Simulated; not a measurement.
# Ir2Cr6, PBE: a self-consistent calculation at fixed positions

Program: an electronic-structure code (development build), plane waves with its own PAW datasets. The cell matches entry 1524369 of the Crystallography Open Database, at 1.034 times its volume per atom.

## Input

Lengths are in Å, energies in eV and positions fractional. Keys for the starting density, mixing and convergence are left out.

```yaml
crystal:
  lattice:
    - [4.737194, 0.0, 0.0]
    - [0.0, 4.737194, 0.0]
    - [0.0, 0.0, 4.737194]
  atoms:
    - { symbol: Ir, position: [0.0, 0.0, 0.0] }
    - { symbol: Ir, position: [0.5, 0.5, 0.5] }
    - { symbol: Cr, position: [0.25, 0.0, 0.5] }
    - { symbol: Cr, position: [0.5, 0.75, 0.0] }
    - { symbol: Cr, position: [0.75, 0.0, 0.5] }
    - { symbol: Cr, position: [0.5, 0.25, 0.0] }
    - { symbol: Cr, position: [0.0, 0.5, 0.75] }
    - { symbol: Cr, position: [0.0, 0.5, 0.25] }
kpoints:
  mp_grid: { grid: [4, 4, 4], shift: [0.5, 0.5, 0.5] }
magnetization:
  spin_polarized: false
scf:
  occupations: { method: fermi_dirac }
  lower_state_search: "off"
hamiltonian:
  pseudopotentials: { kind: paw }
  xc: pbe
basis:
  ecutwfc: 420
```

## Result

- Free energy: -44137.6663 eV per cell, -5517.2083 eV per atom (its zero depends on the PAW datasets)
- Energy extrapolated to zero smearing: -44137.4873 eV per cell
- Valence electrons: 118
- k-points at the start of the run: 4
- Spin: not polarised

Electrons near each atom are the smooth valence density's integral over a sphere (radii in Å: Ir 1.40, Cr 1.40). The spheres may overlap, only waves up to 11 Å⁻¹ are summed, and the values aren't ionic charges.

| Atom | Electrons |
|---|---|
| Ir 1 | 16.19 |
| Ir 2 | 16.19 |
| Cr 3 | 13.70 |
| Cr 4 | 13.70 |
| Cr 5 | 13.70 |
| Cr 6 | 13.70 |
| Cr 7 | 13.70 |
| Cr 8 | 13.70 |

Long-wave Fourier components of the smooth valence density, as its integral over the cell times exp(-iG·r), in electrons:

| h k l | d, Å | Re | Im |
|---|---|---|---|
| 0 1 1 | 3.350 | 1.79 | 0.00 |
| 0 1 -1 | 3.350 | 1.79 | 0.00 |
| 1 0 1 | 3.350 | 1.79 | 0.00 |
| 1 0 -1 | 3.350 | 1.79 | 0.00 |
| 1 1 0 | 3.350 | 1.79 | 0.00 |
| 1 -1 0 | 3.350 | 1.79 | 0.00 |
| 0 0 2 | 2.369 | 30.5 | 0.00 |
| 0 2 0 | 2.369 | 30.5 | 0.00 |
| 2 0 0 | 2.369 | 30.5 | 0.00 |
| 0 1 2 | 2.119 | 27.8 | 0.00 |
| 0 1 -2 | 2.119 | 27.8 | 0.00 |
| 0 2 1 | 2.119 | -27.8 | 0.00 |
| 0 2 -1 | 2.119 | -27.8 | 0.00 |
| 1 0 2 | 2.119 | -27.8 | 0.00 |

This state isn't known to be the ground state.
